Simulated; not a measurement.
# Si2Re, a composed functional: a self-consistent calculation at fixed positions

Program: an electronic-structure code (development build), plane waves with its own PAW datasets. The cell matches entry 1534882 of the Crystallography Open Database, at 0.989 times its volume per atom.

## Input

Lengths are in Å, energies in eV and positions fractional. Keys for the starting density, mixing and convergence are left out.

```yaml
crystal:
  lattice:
    - [0.0, 3.132158, 0.0]
    - [3.116218, 0.0, 0.0]
    - [1.558109, 1.566079, -3.824042]
  atoms:
    - { symbol: Si, position: [0.339, 0.339, 0.322] }
    - { symbol: Si, position: [0.661, 0.661, 0.678] }
    - { symbol: Re, position: [0.0, 0.0, 0.0] }
kpoints:
  mp_grid: { grid: [4, 4, 3], shift: [0, 0, 0] }
magnetization:
  spin_polarized: false
scf:
  occupations: { method: fermi_dirac, width: 0.0937 }
hamiltonian:
  pseudopotentials: { kind: paw }
  xc:
    exchange: pbe
    correlation: pbe
    exx: { coeff: 0.13, omega: 0.168 }
basis:
  ecutwfc: 420
```

## Result

The hybrid ran on the mesh above. Its free energy and density were then corrected to a 6×6×5 mesh, by adding the change that a PBE run showed between the two meshes.

- Free energy: -12141.1742 eV per cell, -4047.0581 eV per atom (its zero depends on the PAW datasets)
- Valence electrons: 23
- k-points at the start of the run: 26
- Spin: not polarised

Electrons near each atom are the smooth valence density's integral over a sphere (radii in Å: Si 1.40, Re 1.40). The spheres may overlap, only waves up to 11 Å⁻¹ are summed, and the values aren't ionic charges.

| Atom | Electrons |
|---|---|
| Si 1 | 4.11 |
| Si 2 | 4.11 |
| Re 3 | 14.20 |

Long-wave Fourier components of the smooth valence density, as its integral over the cell times exp(-iG·r), in electrons:

| h k l | d, Å | Re | Im |
|---|---|---|---|
| 0 0 1 | 3.824 | 8.64 | 0.00 |
| 1 0 0 | 2.898 | 6.94 | 0.00 |
| 1 0 1 | 2.898 | 6.94 | 0.00 |
| 0 1 0 | 2.886 | 6.92 | 0.00 |
| 0 1 1 | 2.886 | 6.92 | 0.00 |
| 1 1 1 | 2.209 | 5.87 | 0.00 |
| 1 -1 0 | 2.209 | 5.87 | 0.00 |
| 1 0 -1 | 1.977 | 4.35 | 0.00 |
| 1 0 2 | 1.977 | 4.35 | 0.00 |
| 0 1 2 | 1.973 | 4.33 | 0.00 |
| 0 1 -1 | 1.973 | 4.33 | 0.00 |
| 1 1 0 | 1.913 | 4.13 | 0.00 |
| 1 -1 -1 | 1.913 | 4.13 | 0.00 |
| 1 1 2 | 1.913 | 4.13 | 0.00 |

This state isn't known to be the ground state.
